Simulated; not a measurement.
# CONH5, r2SCAN: a self-consistent calculation at fixed positions

Program: an electronic-structure code (development build), plane waves with its own PAW datasets. The system is an isolated atom, molecule or cluster in a periodic box.

## Input

Lengths are in Å, energies in eV and positions fractional. Keys for the starting density, mixing and convergence are left out.

```yaml
crystal:
  lattice:
    - [12.365683, 0.0, 0.0]
    - [0.0, 11.812715, 0.0]
    - [0.0, 0.0, 13.664241]
  atoms:
    - { symbol: C, position: [0.525456903, 0.487044277, 0.557226388] }
    - { symbol: O, position: [0.444014209, 0.454111947, 0.502806325] }
    - { symbol: "N", position: [0.460175086, 0.478334247, 0.414488885] }
    - { symbol: H, position: [0.601140805, 0.457440296, 0.532657517] }
    - { symbol: H, position: [0.534179097, 0.582469684, 0.55022904] }
    - { symbol: H, position: [0.515467126, 0.470518511, 0.639045705] }
    - { symbol: H, position: [0.398859195, 0.465319001, 0.360954295] }
    - { symbol: H, position: [0.507861978, 0.417530316, 0.386890723] }
kpoints:
  mp_grid: { grid: [1, 1, 1], shift: [0.0, 0.0, 0.0] }
magnetization:
  spin_polarized: false
scf:
  occupations: { method: fermi_dirac }
  lower_state_search: "off"
hamiltonian:
  pseudopotentials: { kind: paw }
  xc: r2scan
basis:
  ecutwfc: 500
```

## Result

- Free energy: -1281.8583 eV per cell, -160.2323 eV per atom (its zero depends on the PAW datasets)
- Energy extrapolated to zero smearing: -1281.8583 eV per cell
- Valence electrons: 20
- k-points at the start of the run: 1
- Spin: not polarised

Electrons near each atom are the smooth valence density's integral over a sphere (radii in Å: C 1.06, O 0.95, N 1.02, H 0.66). The spheres may overlap, only waves up to 11 Å⁻¹ are summed, and the values aren't ionic charges.

| Atom | Electrons |
|---|---|
| C 1 | 5.05 |
| O 2 | 6.36 |
| N 3 | 5.92 |
| H 4 | 0.94 |
| H 5 | 0.84 |
| H 6 | 0.82 |
| H 7 | 0.89 |
| H 8 | 1.02 |

Long-wave Fourier components of the smooth valence density, as its integral over the cell times exp(-iG·r), in electrons:

| h k l | d, Å | Re | Im |
|---|---|---|---|
| 0 0 1 | 13.664 | -17.7 | -1.13 |
| 1 0 0 | 12.366 | -18.5 | -2.30 |
| 0 1 0 | 11.813 | -18.8 | -3.18 |
| 1 0 1 | 9.169 | 15.0 | 3.02 |
| 1 0 -1 | 9.169 | 17.8 | 1.04 |
| 0 1 1 | 8.936 | 16.1 | 3.89 |
| 0 1 -1 | 8.936 | 17.2 | 1.77 |
| 1 1 0 | 8.542 | 16.7 | 5.09 |
| 1 -1 0 | 8.542 | 18.1 | -0.72 |
| 1 1 1 | 7.243 | -13.0 | -5.27 |
| 1 1 -1 | 7.243 | -16.5 | -3.74 |
| 1 -1 1 | 7.243 | -15.3 | -0.44 |
| 1 -1 -1 | 7.243 | -16.9 | 1.74 |
| 0 0 2 | 6.832 | 12.1 | 1.45 |

This state isn't known to be the ground state.
